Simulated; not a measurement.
# CeRu2Si2, revPBE: a self-consistent calculation at fixed positions

Program: an electronic-structure code (development build), plane waves with its own PAW datasets. The cell is a known structure type with other elements put in, at an estimated volume. It was generated, and needn't be a real material.

## Input

Lengths are in Å, energies in eV and positions fractional. Keys for the starting density, mixing and convergence are left out.

```yaml
crystal:
  lattice:
    - [0.0, 4.206072, 0.0]
    - [4.206072, 0.0, 0.0]
    - [2.103036, 2.103036, -4.914103]
  atoms:
    - { symbol: Ce, position: [0.0, 0.0, 0.0] }
    - { symbol: Ru, position: [0.75, 0.25, 0.5] }
    - { symbol: Ru, position: [0.25, 0.75, 0.5] }
    - { symbol: Si, position: [0.375, 0.375, 0.25] }
    - { symbol: Si, position: [0.625, 0.625, 0.75] }
kpoints:
  mp_grid: { grid: [5, 5, 4], shift: [0.0, 0.0, 0.5] }
magnetization:
  spin_polarized: false
scf:
  occupations: { method: fermi_dirac }
  lower_state_search: "off"
hamiltonian:
  pseudopotentials: { kind: paw }
  xc: revpbe
basis:
  ecutwfc: 420
```

## Result

- Free energy: -19630.6639 eV per cell, -3926.1328 eV per atom (its zero depends on the PAW datasets)
- Energy extrapolated to zero smearing: -19630.5595 eV per cell
- Valence electrons: 52
- k-points at the start of the run: 30
- Spin: not polarised

Electrons near each atom are the smooth valence density's integral over a sphere (radii in Å: Ce 1.40, Ru 1.40, Si 1.40). The spheres may overlap, only waves up to 11 Å⁻¹ are summed, and the values aren't ionic charges.

| Atom | Electrons |
|---|---|
| Ce 1 | 9.30 |
| Ru 2 | 15.34 |
| Ru 3 | 15.34 |
| Si 4 | 3.83 |
| Si 5 | 3.83 |

Long-wave Fourier components of the smooth valence density, as its integral over the cell times exp(-iG·r), in electrons:

| h k l | d, Å | Re | Im |
|---|---|---|---|
| 0 0 1 | 4.914 | -18.2 | 0.00 |
| 0 1 0 | 3.867 | 3.85 | 0.00 |
| 0 1 1 | 3.867 | 3.85 | 0.00 |
| 1 0 0 | 3.867 | 3.85 | 0.00 |
| 1 0 1 | 3.867 | 3.85 | 0.00 |
| 1 1 1 | 2.974 | -12.6 | 0.00 |
| 1 -1 0 | 2.974 | -12.6 | 0.00 |
| 0 1 2 | 2.585 | 4.27 | 0.00 |
| 0 1 -1 | 2.585 | 4.27 | 0.00 |
| 1 0 2 | 2.585 | 4.27 | 0.00 |
| 1 0 -1 | 2.585 | 4.27 | 0.00 |
| 1 1 0 | 2.544 | 19.4 | 0.00 |
| 1 1 2 | 2.544 | 19.4 | 0.00 |
| 1 -1 1 | 2.544 | 19.4 | 0.00 |

This state isn't known to be the ground state.
